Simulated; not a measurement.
# ZnWIr6Sr2, PBE: a self-consistent calculation at fixed positions

Program: an electronic-structure code (development build), plane waves with its own PAW datasets. The cell is a known structure type with other elements put in, at an estimated volume. It was generated, and needn't be a real material.

## Input

Lengths are in Å, energies in eV and positions fractional. Keys for the starting density, mixing and convergence are left out.

```yaml
crystal:
  lattice:
    - [0.0, 4.398121, 4.398121]
    - [4.398121, 0.0, 4.398121]
    - [4.398121, 4.398121, 0.0]
  atoms:
    - { symbol: Zn, position: [0.5, 0.5, 0.5] }
    - { symbol: W, position: [0.0, 0.0, 0.0] }
    - { symbol: Ir, position: [0.725, 0.275, 0.275] }
    - { symbol: Ir, position: [0.275, 0.725, 0.275] }
    - { symbol: Ir, position: [0.275, 0.725, 0.725] }
    - { symbol: Ir, position: [0.725, 0.275, 0.725] }
    - { symbol: Ir, position: [0.275, 0.275, 0.725] }
    - { symbol: Ir, position: [0.725, 0.725, 0.275] }
    - { symbol: Sr, position: [0.25, 0.25, 0.25] }
    - { symbol: Sr, position: [0.75, 0.75, 0.75] }
kpoints:
  mp_grid: { grid: [4, 4, 4], shift: [0.0, 0.0, 0.0] }
magnetization:
  spin_polarized: false
scf:
  occupations: { method: fermi_dirac }
  lower_state_search: "off"
hamiltonian:
  pseudopotentials: { kind: paw }
  xc: pbe
basis:
  ecutwfc: 420
```

## Result

- Free energy: -92386.1386 eV per cell, -9238.6139 eV per atom (its zero depends on the PAW datasets)
- Energy extrapolated to zero smearing: -92386.0146 eV per cell
- Valence electrons: 148
- k-points at the start of the run: 8
- Spin: not polarised

Electrons near each atom are the smooth valence density's integral over a sphere (radii in Å: Zn 1.40, W 1.40, Ir 1.40, Sr 1.40). The spheres may overlap, only waves up to 11 Å⁻¹ are summed, and the values aren't ionic charges.

| Atom | Electrons |
|---|---|
| Zn 1 | 17.30 |
| W 2 | 13.23 |
| Ir 3 | 16.49 |
| Ir 4 | 16.49 |
| Ir 5 | 16.49 |
| Ir 6 | 16.49 |
| Ir 7 | 16.49 |
| Ir 8 | 16.49 |
| Sr 9 | 8.25 |
| Sr 10 | 8.25 |

Long-wave Fourier components of the smooth valence density, as its integral over the cell times exp(-iG·r), in electrons:

| h k l | d, Å | Re | Im |
|---|---|---|---|
| 0 0 1 | 5.079 | -12.5 | 0.00 |
| 0 1 0 | 5.079 | -12.5 | 0.00 |
| 1 0 0 | 5.079 | -12.5 | 0.00 |
| 1 1 1 | 5.079 | -12.5 | 0.00 |
| 0 1 1 | 4.398 | 34.1 | 0.00 |
| 1 0 1 | 4.398 | 34.1 | 0.00 |
| 1 1 0 | 4.398 | 34.1 | 0.00 |
| 0 1 -1 | 3.110 | 7.26 | 0.00 |
| 1 0 -1 | 3.110 | 7.26 | 0.00 |
| 1 1 2 | 3.110 | 7.26 | 0.00 |
| 1 2 1 | 3.110 | 7.26 | 0.00 |
| 1 -1 0 | 3.110 | 7.26 | 0.00 |
| 2 1 1 | 3.110 | 7.26 | 0.00 |
| 0 1 2 | 2.652 | 0.93 | 0.00 |

This state isn't known to be the ground state.
